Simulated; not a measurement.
# In4As4Eu2, a composed functional: a self-consistent calculation at fixed positions

Program: an electronic-structure code (development build), plane waves with its own PAW datasets. The cell is a known structure type with other elements put in, at an estimated volume. It was generated, and needn't be a real material.

## Input

Lengths are in Å, energies in eV and positions fractional. Keys for the starting density, mixing and convergence are left out.

```yaml
crystal:
  lattice:
    - [4.271104, 0.0, 0.0]
    - [-2.135552, 3.698888, 0.0]
    - [0.0, 0.0, 18.25119]
  atoms:
    - { symbol: In, position: [0.33333, 0.66667, 0.17198] }
    - { symbol: In, position: [0.66667, 0.33333, 0.67198] }
    - { symbol: In, position: [0.33333, 0.66667, 0.32802] }
    - { symbol: In, position: [0.66667, 0.33333, 0.82802] }
    - { symbol: As, position: [0.33333, 0.66667, 0.60362] }
    - { symbol: As, position: [0.66667, 0.33333, 0.10362] }
    - { symbol: As, position: [0.33333, 0.66667, 0.89638] }
    - { symbol: As, position: [0.66667, 0.33333, 0.39638] }
    - { symbol: Eu, position: [0.0, 0.0, 0.0] }
    - { symbol: Eu, position: [0.0, 0.0, 0.5] }
kpoints:
  mp_grid: { grid: [5, 5, 1], shift: [0.0, 0.0, 0.5] }
magnetization:
  spin_polarized: false
scf:
  occupations: { method: fermi_dirac }
hamiltonian:
  pseudopotentials: { kind: paw }
  xc: { exchange: r2scan, correlation: pbesol }
basis:
  ecutwfc: 500
```

## Result

- Free energy: -59539.9812 eV per cell, -5953.9981 eV per atom (its zero depends on the PAW datasets)
- Energy extrapolated to zero smearing: -59539.7909 eV per cell
- Valence electrons: 146
- k-points at the start of the run: 13 (the crystal's symmetry wasn't imposed)
- Spin: not polarised

Electrons near each atom are the smooth valence density's integral over a sphere (radii in Å: In 1.40, As 1.40, Eu 1.40). The spheres may overlap, only waves up to 11 Å⁻¹ are summed, and the values aren't ionic charges.

| Atom | Electrons |
|---|---|
| In 1 | 11.38 |
| In 2 | 11.38 |
| In 3 | 11.38 |
| In 4 | 11.38 |
| As 5 | 14.17 |
| As 6 | 14.17 |
| As 7 | 14.17 |
| As 8 | 14.17 |
| Eu 9 | 14.71 |
| Eu 10 | 14.71 |

Long-wave Fourier components of the smooth valence density, as its integral over the cell times exp(-iG·r), in electrons:

| h k l | d, Å | Re | Im |
|---|---|---|---|
| 0 0 2 | 9.126 | 19.6 | 0.00 |
| 0 0 4 | 4.563 | -32.3 | 0.00 |
| 0 1 0 | 3.699 | -18.1 | 0.00 |
| 1 0 0 | 3.699 | -18.1 | 0.00 |
| 1 -1 0 | 3.699 | -18.1 | 0.00 |
| 0 1 1 | 3.625 | 2.87 | 0.00 |
| 0 1 -1 | 3.625 | -2.87 | 0.00 |
| 1 0 1 | 3.625 | -2.87 | 0.00 |
| 1 0 -1 | 3.625 | 2.87 | 0.00 |
| 1 -1 1 | 3.625 | 2.87 | 0.00 |
| 1 -1 -1 | 3.625 | -2.87 | 0.00 |
| 0 1 2 | 3.428 | 25.0 | 0.00 |
| 0 1 -2 | 3.428 | 25.0 | 0.00 |
| 1 0 2 | 3.428 | 25.0 | 0.00 |

This state isn't known to be the ground state.
